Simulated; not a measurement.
# Si2S2Hf2, r2SCAN: a self-consistent calculation at fixed positions

Program: an electronic-structure code (development build), plane waves with its own PAW datasets. The cell is a known structure type with other elements put in, then strained and with its atoms displaced. It was generated, and needn't be a real material.

## Input

Lengths are in Å, energies in eV and positions fractional. Keys for the starting density, mixing and convergence are left out.

```yaml
crystal:
  lattice:
    - [3.565195, 0.03908, 0.017137]
    - [0.03908, 3.680115, 0.018569]
    - [0.039533, 0.042835, 8.324993]
  atoms:
    - { symbol: Si, position: [0.975299, 0.98389, 0.008807] }
    - { symbol: Si, position: [0.49896, 0.49876, 0.006044] }
    - { symbol: S, position: [0.49724, 0.048365, 0.633495] }
    - { symbol: S, position: [0.081282, 0.485535, 0.369083] }
    - { symbol: Hf, position: [0.509365, 0.016386, 0.245176] }
    - { symbol: Hf, position: [0.984513, 0.446041, 0.745695] }
kpoints:
  mp_grid: { grid: [5, 5, 2], shift: [0.5, 0.5, 0.0] }
magnetization:
  spin_polarized: false
scf:
  occupations: { method: fermi_dirac, width: 0.0491 }
  lower_state_search: "off"
hamiltonian:
  pseudopotentials: { kind: paw }
  xc: r2scan
basis:
  ecutwfc: 500
```

## Result

- Free energy: -34562.1579 eV per cell, -5760.3597 eV per atom (its zero depends on the PAW datasets)
- Energy extrapolated to zero smearing: -34562.1535 eV per cell
- Valence electrons: 72
- k-points at the start of the run: 26
- Spin: not polarised

Electrons near each atom are the smooth valence density's integral over a sphere (radii in Å: Si 1.40, S 1.32, Hf 1.40). The spheres may overlap, only waves up to 11 Å⁻¹ are summed, and the values aren't ionic charges.

| Atom | Electrons |
|---|---|
| Si 1 | 3.66 |
| Si 2 | 3.64 |
| S 3 | 5.47 |
| S 4 | 5.41 |
| Hf 5 | 24.02 |
| Hf 6 | 23.94 |

Long-wave Fourier components of the smooth valence density, as the integral over the cell of the density times exp(-iG·r), in electrons:

| h k l | d, Å | Re | Im |
|---|---|---|---|
| 0 0 1 | 8.324 | -0.35 | -0.27 |
| 0 0 2 | 4.162 | -37.7 | -2.74 |
| 0 1 0 | 3.679 | 0.89 | -9.79 |
| 1 0 0 | 3.564 | -0.55 | 1.51 |
| 0 1 1 | 3.378 | 6.01 | -30.5 |
| 0 1 -1 | 3.353 | -3.64 | 32.5 |
| 1 0 1 | 3.288 | -2.64 | 33.6 |
| 1 0 -1 | 3.266 | 0.94 | -30.9 |
| 0 0 3 | 2.775 | 4.76 | -0.35 |
| 0 1 2 | 2.771 | -1.84 | 2.55 |
| 0 1 -2 | 2.743 | -0.05 | 12.0 |
| 1 0 2 | 2.720 | 1.39 | 2.06 |
| 1 0 -2 | 2.695 | -1.11 | -6.51 |
| 1 1 0 | 2.588 | -31.9 | -2.56 |

This state isn't known to be the ground state.
